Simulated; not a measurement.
# PbTiO3, PBE with spin-orbit coupling: a self-consistent calculation at fixed positions

Program: an electronic-structure code (development build), plane waves with its own PAW datasets. The cell is strained, with displaced atoms. It was generated, and needn't be a real material.

## Input

Lengths are in Å, energies in eV and positions fractional. Keys for the starting density, mixing and convergence are left out.

```yaml
crystal:
  lattice:
    - [3.908398, 0.010847, -0.030025]
    - [0.010847, 3.78288, 0.01008]
    - [-0.032153, 0.010794, 4.163459]
  atoms:
    - { symbol: Pb, position: [0.027058, 0.985624, 0.980327] }
    - { symbol: Ti, position: [0.473299, 0.445619, 0.566756], spin: 1, spin_axis: [-0.00772, 0.00259, 0.99997] }
    - { symbol: O, position: [0.493086, 0.48074, 0.088559] }
    - { symbol: O, position: [0.485883, 0.984124, 0.58564] }
    - { symbol: O, position: [0.985076, 0.491811, 0.597848] }
kpoints:
  mp_grid: { grid: [5, 5, 4], shift: [0.0, 0.0, 0.5] }
magnetization:
  noncollinear: true
  spin_orbit: true
scf:
  occupations: { method: fermi_dirac }
hamiltonian:
  pseudopotentials: { kind: paw_fr }
  xc: pbe
basis:
  ecutwfc: 420
```

## Result

- Free energy: -16150.3443 eV per cell, -3230.0689 eV per atom (its zero depends on the PAW datasets)
- Energy extrapolated to zero smearing: -16150.3442 eV per cell
- Valence electrons: 44
- k-points at the start of the run: 100
- Spin: spinor wavefunctions, with every site's spin moment under 0.01 μB

Electrons near each atom are the smooth valence density's integral over a sphere (radii in Å: Pb 1.40, Ti 1.40, O 0.95). The spheres may overlap, only waves up to 11 Å⁻¹ are summed, and the values aren't ionic charges.

| Atom | Electrons |
|---|---|
| Pb 1 | 11.91 |
| Ti 2 | 12.14 |
| O 3 | 5.63 |
| O 4 | 5.79 |
| O 5 | 5.72 |

Long-wave Fourier components of the smooth valence density, as the integral over the cell of the density times exp(-iG·r), in electrons:

| h k l | d, Å | Re | Im |
|---|---|---|---|
| 0 0 1 | 4.163 | -2.70 | 7.64 |
| 1 0 0 | 3.908 | -4.34 | -3.18 |
| 0 1 0 | 3.783 | -3.88 | -2.38 |
| 1 0 -1 | 2.872 | 9.20 | -0.93 |
| 1 0 1 | 2.828 | 10.0 | 0.37 |
| 0 1 1 | 2.807 | 9.44 | 2.29 |
| 0 1 -1 | 2.792 | 8.38 | 1.90 |
| 1 1 0 | 2.726 | 8.31 | 2.04 |
| 1 -1 0 | 2.710 | 8.74 | -3.32 |
| 1 1 -1 | 2.288 | 9.88 | 1.66 |
| 1 -1 -1 | 2.287 | 8.63 | 2.33 |
| 1 1 1 | 2.273 | 9.55 | -4.51 |
| 1 -1 1 | 2.256 | 9.44 | -3.47 |
| 0 0 2 | 2.082 | 11.8 | -11.4 |

This state isn't known to be the ground state.
